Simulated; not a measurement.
# NdBi2BrO4, PBE: a self-consistent calculation at fixed positions

Program: an electronic-structure code (development build), plane waves with its own PAW datasets. The cell is a crystal's, with a point defect. It was generated, and needn't be a real material.

## Input

Lengths are in Å, energies in eV and positions fractional. Keys for the starting density, mixing and convergence are left out.

```yaml
crystal:
  lattice:
    - [3.984986, 0.014107, 0.003964]
    - [0.014107, 4.018241, -0.001979]
    - [0.009305, -0.004645, 9.463286]
  atoms:
    - { symbol: Nd, position: [0.961242, 0.045839, 0.012541] }
    - { symbol: Bi, position: [0.455088, 0.491935, 0.740254] }
    - { symbol: Br, position: [0.486868, 0.499014, 0.27455] }
    - { symbol: O, position: [0.465857, 0.039271, 0.855193] }
    - { symbol: O, position: [0.001424, 0.474014, 0.843294] }
    - { symbol: O, position: [0.471979, 0.981791, 0.140766] }
    - { symbol: O, position: [0.01661, 0.501244, 0.145991] }
    - { symbol: Bi, position: [0.024586, 0.988424, 0.515168] }
kpoints:
  mp_grid: { grid: [5, 5, 2], shift: [0.0, 0.0, 0.0] }
magnetization:
  spin_polarized: false
scf:
  occupations: { method: cold, width: 0.0108 }
  lower_state_search: "off"
hamiltonian:
  pseudopotentials: { kind: paw }
  xc: pbe
total_charge: 1
basis:
  ecutwfc: 420
```

## Result

- Free energy: -37182.2558 eV per cell, -4647.7820 eV per atom (its zero depends on the PAW datasets)
- Energy extrapolated to zero smearing: -37182.2557 eV per cell
- Valence electrons: 74
- k-points at the start of the run: 26
- Spin: not polarised

Electrons near each atom are the smooth valence density's integral over a sphere (radii in Å: Nd 1.40, Bi 1.40, Br 1.40, O 0.95). The spheres may overlap, only waves up to 11 Å⁻¹ are summed, and the values aren't ionic charges.

| Atom | Electrons |
|---|---|
| Nd 1 | 11.46 |
| Bi 2 | 12.79 |
| Br 3 | 5.71 |
| O 4 | 5.61 |
| O 5 | 5.64 |
| O 6 | 5.46 |
| O 7 | 5.46 |
| Bi 8 | 12.52 |

Long-wave Fourier components of the smooth valence density, as its integral over the cell times exp(-iG·r), in electrons:

| h k l | d, Å | Re | Im |
|---|---|---|---|
| 0 0 1 | 9.463 | 11.2 | 8.11 |
| 0 0 2 | 4.732 | -0.78 | -3.78 |
| 0 1 0 | 4.018 | 4.22 | -3.76 |
| 1 0 0 | 3.985 | 4.84 | -5.12 |
| 0 1 -1 | 3.700 | -2.27 | 1.81 |
| 0 1 1 | 3.697 | 2.32 | -9.41 |
| 1 0 1 | 3.675 | 1.89 | -2.85 |
| 1 0 -1 | 3.670 | -2.92 | 6.98 |
| 0 0 3 | 3.154 | -15.3 | -5.98 |
| 0 1 -2 | 3.064 | 23.6 | 1.83 |
| 0 1 2 | 3.061 | 27.7 | -2.73 |
| 1 0 2 | 3.051 | 22.9 | 0.79 |
| 1 0 -2 | 3.045 | 23.7 | 5.71 |
| 1 1 0 | 2.840 | 5.72 | 0.43 |

This state isn't known to be the ground state.
